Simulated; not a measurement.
# RbO2Yb, a composed functional: a self-consistent calculation at fixed positions

Program: an electronic-structure code (development build), plane waves with its own PAW datasets. The cell is a known structure type with other elements put in, at an estimated volume. It was generated, and needn't be a real material.

## Input

Lengths are in Å, energies in eV and positions fractional. Keys for the starting density, mixing and convergence are left out.

```yaml
crystal:
  lattice:
    - [3.427741, 0.0, 0.0]
    - [-1.713871, 2.968513, 0.0]
    - [-1.713871, 0.989504, 6.369561]
  atoms:
    - { symbol: Rb, position: [0.0, 0.0, 0.0], spin: 0.0 }
    - { symbol: O, position: [0.223, 0.777, 0.669], spin: 0.0 }
    - { symbol: O, position: [0.777, 0.223, 0.331], spin: 0.0 }
    - { symbol: Yb, position: [0.5, 0.5, 0.5], spin: 1.0 }
kpoints:
  mp_grid: { grid: [6, 6, 3], shift: [0, 0, 0] }
magnetization:
  spin_polarized: true
scf:
  occupations: { method: fermi_dirac }
hamiltonian:
  pseudopotentials: { kind: paw }
  xc:
    exchange: hjs_pbesol
    correlation: pbesol
    exx: { coeff: 0.278, omega: 0.196 }
basis:
  ecutwfc: 420
```

## Result

- Free energy: -18076.1903 eV per cell, -4519.0476 eV per atom (its zero depends on the PAW datasets)
- Energy extrapolated to zero smearing: -18076.1903 eV per cell
- Valence electrons: 45
- k-points at the start of the run: 34
- Spin: collinear
- Total spin moment of the cell: about 1.0 μB

Electrons near each atom are the smooth valence density's integral over a sphere (radii in Å: Rb 1.40, O 0.95, Yb 1.40). The spheres may overlap, only waves up to 11 Å⁻¹ are summed, and the values aren't ionic charges. The spin moments are the program's own, from other spheres that don't overlap.

| Atom | Electrons | Spin moment, μB |
|---|---|---|
| Rb 1 | 7.52 | 0.00 |
| O 2 | 5.73 | 0.01 |
| O 3 | 5.73 | 0.01 |
| Yb 4 | 22.13 | 0.98 |

Long-wave Fourier components of the smooth valence density, as the integral over the cell of the density times exp(-iG·r), in electrons:

| h k l | d, Å | Re | Im |
|---|---|---|---|
| 0 0 1 | 6.370 | -19.9 | 0.00 |
| 0 0 2 | 3.185 | 16.2 | 0.00 |
| 0 1 0 | 2.933 | -10.4 | 0.00 |
| 1 0 0 | 2.933 | -10.4 | 0.00 |
| 1 -1 -1 | 2.933 | -10.4 | 0.00 |
| 0 1 1 | 2.835 | 11.2 | 0.00 |
| 1 0 -1 | 2.835 | 11.2 | 0.00 |
| 1 -1 0 | 2.835 | 11.2 | 0.00 |
| 0 1 -1 | 2.521 | 24.0 | 0.00 |
| 1 -1 -2 | 2.521 | 24.0 | 0.00 |
| 1 0 1 | 2.521 | 24.0 | 0.00 |
| 0 1 2 | 2.344 | -5.41 | 0.00 |
| 1 0 -2 | 2.344 | -5.41 | 0.00 |
| 1 -1 1 | 2.344 | -5.41 | 0.00 |

This state isn't known to be the ground state.
